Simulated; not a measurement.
# Ag2Sb2Te4, a composed functional: a self-consistent calculation at fixed positions

Program: an electronic-structure code (development build), plane waves with its own PAW datasets. The cell is a known structure type with other elements put in, then strained and with its atoms displaced. It was generated, and needn't be a real material.

## Input

Lengths are in Å, energies in eV and positions fractional. Keys for the starting density, mixing and convergence are left out.

```yaml
crystal:
  lattice:
    - [-0.251335, 6.871948, -0.058374]
    - [6.333033, -0.251335, -0.208941]
    - [3.230591, 3.363317, -5.94565]
  atoms:
    - { symbol: Ag, position: [0.988654, 0.018992, 0.018674] }
    - { symbol: Ag, position: [0.778576, 0.260767, 0.490127] }
    - { symbol: Sb, position: [0.559953, 0.504239, 0.982899] }
    - { symbol: Sb, position: [0.248917, 0.747742, 0.49501] }
    - { symbol: Te, position: [0.345706, 0.440738, 0.740349] }
    - { symbol: Te, position: [0.568487, 0.131288, 0.296823] }
    - { symbol: Te, position: [0.868982, 0.883098, 0.719071] }
    - { symbol: Te, position: [0.173258, 0.669557, 0.215917] }
kpoints:
  mp_grid: { grid: [3, 4, 3], shift: [0.5, 0.0, 0.5] }
magnetization:
  spin_polarized: false
scf:
  occupations: { method: gaussian, width: 0.0453 }
  lower_state_search: "off"
hamiltonian:
  pseudopotentials: { kind: paw }
  xc: { exchange: { pbe: 0.35, rpbe: 0.65 }, correlation: pbe }
basis:
  ecutwfc: 420
```

## Result

- Free energy: -56108.8373 eV per cell, -7013.6047 eV per atom (its zero depends on the PAW datasets)
- Energy extrapolated to zero smearing: -56108.8359 eV per cell
- Valence electrons: 132
- k-points at the start of the run: 19
- Spin: not polarised

Electrons near each atom are the smooth valence density's integral over a sphere (radii in Å: Ag 1.40, Sb 1.40, Te 1.40). The spheres may overlap, only waves up to 11 Å⁻¹ are summed, and the values aren't ionic charges.

| Atom | Electrons |
|---|---|
| Ag 1 | 17.96 |
| Ag 2 | 18.05 |
| Sb 3 | 13.42 |
| Sb 4 | 13.51 |
| Te 5 | 14.32 |
| Te 6 | 14.39 |
| Te 7 | 14.38 |
| Te 8 | 14.21 |

Long-wave Fourier components of the smooth valence density, as the integral over the cell of the density times exp(-iG·r), in electrons:

| h k l | d, Å | Re | Im |
|---|---|---|---|
| 1 0 1 | 5.958 | 0.83 | 0.01 |
| 1 0 0 | 5.848 | 3.66 | 2.15 |
| 0 0 1 | 5.802 | -4.60 | -1.37 |
| 0 1 1 | 5.705 | -2.63 | -1.88 |
| 0 1 0 | 5.394 | 2.80 | 0.12 |
| 1 -1 0 | 4.832 | -2.12 | 4.57 |
| 1 1 1 | 4.474 | -0.76 | -7.96 |
| 1 -1 -1 | 3.780 | 56.8 | -43.2 |
| 1 1 2 | 3.652 | 46.2 | -49.1 |
| 1 -1 1 | 3.649 | 35.7 | 38.8 |
| 1 1 0 | 3.442 | 51.1 | 31.8 |
| 2 0 1 | 3.428 | 5.80 | -16.5 |
| 1 0 2 | 3.400 | 3.65 | 0.40 |
| 0 1 2 | 3.400 | 14.7 | -11.0 |

This state isn't known to be the ground state.
